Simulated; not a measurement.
# Ge6Mn6Tb, PBE: a self-consistent calculation at fixed positions

Program: an electronic-structure code (development build), plane waves with its own PAW datasets. The cell is a known structure type with other elements put in, then strained and with its atoms displaced. It was generated, and needn't be a real material.

## Input

Lengths are in Å, energies in eV and positions fractional. Keys for the starting density, mixing and convergence are left out.

```yaml
crystal:
  lattice:
    - [5.193366, 0.091834, -0.03117]
    - [-2.517153, 4.688788, -0.028676]
    - [-0.048775, -0.079974, 7.972511]
  atoms:
    - { symbol: Ge, position: [0.024561, 0.982111, 0.166365] }
    - { symbol: Ge, position: [0.99009, 0.952048, 0.877842] }
    - { symbol: Mn, position: [0.479215, 0.994004, 0.254462] }
    - { symbol: Mn, position: [0.409664, 0.461443, 0.215679] }
    - { symbol: Mn, position: [0.019362, 0.506555, 0.283723] }
    - { symbol: Mn, position: [0.0258, 0.489635, 0.764049] }
    - { symbol: Mn, position: [0.571135, 0.492896, 0.743948] }
    - { symbol: Mn, position: [0.533243, 0.039232, 0.747034] }
    - { symbol: Tb, position: [0.995441, 0.046118, 0.51688] }
    - { symbol: Ge, position: [0.298323, 0.701543, 0.020469] }
    - { symbol: Ge, position: [0.652011, 0.348138, 0.980964] }
    - { symbol: Ge, position: [0.313329, 0.645034, 0.521178] }
    - { symbol: Ge, position: [0.718038, 0.333696, 0.471194] }
kpoints:
  mp_grid: { grid: [4, 4, 3], shift: [0.5, 0.5, 0.0] }
magnetization:
  spin_polarized: false
scf:
  occupations: { method: fermi_dirac }
  lower_state_search: "off"
hamiltonian:
  pseudopotentials: { kind: paw }
  xc: pbe
basis:
  ecutwfc: 420
```

## Result

- Free energy: -59098.9998 eV per cell, -4546.0769 eV per atom (its zero depends on the PAW datasets)
- Energy extrapolated to zero smearing: -59098.3383 eV per cell
- Valence electrons: 193
- k-points at the start of the run: 24
- Spin: not polarised

Electrons near each atom are the smooth valence density's integral over a sphere (radii in Å: Ge 1.40, Mn 1.40, Tb 1.40). The spheres may overlap, only waves up to 11 Å⁻¹ are summed, and the values aren't ionic charges.

| Atom | Electrons |
|---|---|
| Ge 1 | 13.23 |
| Ge 2 | 13.05 |
| Mn 3 | 14.77 |
| Mn 4 | 14.90 |
| Mn 5 | 15.22 |
| Mn 6 | 14.86 |
| Mn 7 | 14.99 |
| Mn 8 | 14.74 |
| Tb 9 | 17.04 |
| Ge 10 | 13.36 |
| Ge 11 | 13.35 |
| Ge 12 | 13.31 |
| Ge 13 | 13.57 |

Long-wave Fourier components of the smooth valence density, as the integral over the cell of the density times exp(-iG·r), in electrons:

| h k l | d, Å | Re | Im |
|---|---|---|---|
| 0 0 1 | 7.971 | -1.12 | -0.56 |
| 0 1 0 | 4.732 | -11.6 | -5.44 |
| 1 0 0 | 4.618 | -0.88 | -5.54 |
| 1 -1 0 | 4.487 | -18.1 | -2.72 |
| 0 1 -1 | 4.103 | 0.04 | 10.8 |
| 0 1 1 | 4.035 | 2.41 | 6.38 |
| 1 0 -1 | 4.031 | 9.93 | -2.87 |
| 0 0 2 | 3.986 | -18.8 | 0.69 |
| 1 0 1 | 3.962 | -22.6 | -5.73 |
| 1 -1 -1 | 3.912 | -0.37 | -13.5 |
| 1 -1 1 | 3.908 | 10.3 | -12.3 |
| 0 1 -2 | 3.077 | 1.51 | 5.53 |
| 1 0 -2 | 3.047 | 24.8 | -6.28 |
| 0 1 2 | 3.020 | 12.2 | -0.91 |

This state isn't known to be the ground state. Spin polarisation was switched off, and a magnetic state may lie much lower.
